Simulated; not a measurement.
# YReO6Ca2, r2SCAN +U: a self-consistent calculation at fixed positions

Program: an electronic-structure code (development build), plane waves with its own PAW datasets. The cell is a known structure type with other elements put in, at an estimated volume. It was generated, and needn't be a real material.

## Input

Lengths are in Å, energies in eV and positions fractional. Keys for the starting density, mixing and convergence are left out.

```yaml
crystal:
  lattice:
    - [0.0, 3.944824, 3.944824]
    - [3.944824, 0.0, 3.944824]
    - [3.944824, 3.944824, 0.0]
  atoms:
    - { symbol: "Y", position: [0.5, 0.5, 0.5] }
    - { symbol: Re, position: [0.0, 0.0, 0.0] }
    - { symbol: O, position: [0.75, 0.25, 0.25] }
    - { symbol: O, position: [0.25, 0.75, 0.25] }
    - { symbol: O, position: [0.25, 0.75, 0.75] }
    - { symbol: O, position: [0.75, 0.25, 0.75] }
    - { symbol: O, position: [0.25, 0.25, 0.75] }
    - { symbol: O, position: [0.75, 0.75, 0.25] }
    - { symbol: Ca, position: [0.25, 0.25, 0.25] }
    - { symbol: Ca, position: [0.75, 0.75, 0.75] }
kpoints:
  mp_grid: { grid: [4, 4, 4], shift: [0.0, 0.0, 0.0] }
magnetization:
  spin_polarized: false
scf:
  occupations: { method: fermi_dirac, width: 0.0115 }
  lower_state_search: "off"
hamiltonian:
  pseudopotentials: { kind: paw }
  xc: r2scan
  hubbard:
    projectors: all-electron-ortho-atomic
    sites:
      - { species: "Y", l: d, u_eff: 2.65 }
      - { species: O, l: p, u_eff: 4.8 }
basis:
  ecutwfc: 500
```

## Result

- Free energy: -21791.1182 eV per cell, -2179.1118 eV per atom (its zero depends on the PAW datasets)
- Energy extrapolated to zero smearing: -21791.1164 eV per cell
- Valence electrons: 82
- k-points at the start of the run: 8
- Spin: not polarised

Electrons near each atom are the smooth valence density's integral over a sphere (radii in Å: Y 1.40, Re 1.40, O 0.95, Ca 1.40). The spheres may overlap, only waves up to 11 Å⁻¹ are summed, and the values aren't ionic charges.

| Atom | Electrons |
|---|---|
| Y 1 | 10.39 |
| Re 2 | 14.23 |
| O 3 | 5.90 |
| O 4 | 5.90 |
| O 5 | 5.90 |
| O 6 | 5.90 |
| O 7 | 5.90 |
| O 8 | 5.90 |
| Ca 9 | 8.26 |
| Ca 10 | 8.26 |

Eigenvalues of the Hubbard occupation matrices (for one spin):

- Y 1 4d: 0.16 0.16 0.16 0.24 0.24
- O 3 2p: 0.83 0.88 0.88
- O 4 2p: 0.83 0.88 0.88
- O 5 2p: 0.83 0.88 0.88
- O 6 2p: 0.83 0.88 0.88
- O 7 2p: 0.83 0.88 0.88
- O 8 2p: 0.83 0.88 0.88

Long-wave Fourier components of the smooth valence density, as its integral over the cell times exp(-iG·r), in electrons:

| h k l | d, Å | Re | Im |
|---|---|---|---|
| 0 0 1 | 4.555 | 3.31 | 0.00 |
| 0 1 0 | 4.555 | 3.31 | 0.00 |
| 1 0 0 | 4.555 | 3.31 | 0.00 |
| 1 1 1 | 4.555 | 3.31 | 0.00 |
| 0 1 1 | 3.945 | 14.0 | 0.00 |
| 1 0 1 | 3.945 | 14.0 | 0.00 |
| 1 1 0 | 3.945 | 14.0 | 0.00 |
| 0 1 -1 | 2.789 | 14.0 | 0.00 |
| 1 0 -1 | 2.789 | 14.0 | 0.00 |
| 1 1 2 | 2.789 | 14.0 | 0.00 |
| 1 2 1 | 2.789 | 14.0 | 0.00 |
| 1 -1 0 | 2.789 | 14.0 | 0.00 |
| 2 1 1 | 2.789 | 14.0 | 0.00 |
| 0 1 2 | 2.379 | 2.08 | 0.00 |

This state isn't known to be the ground state.
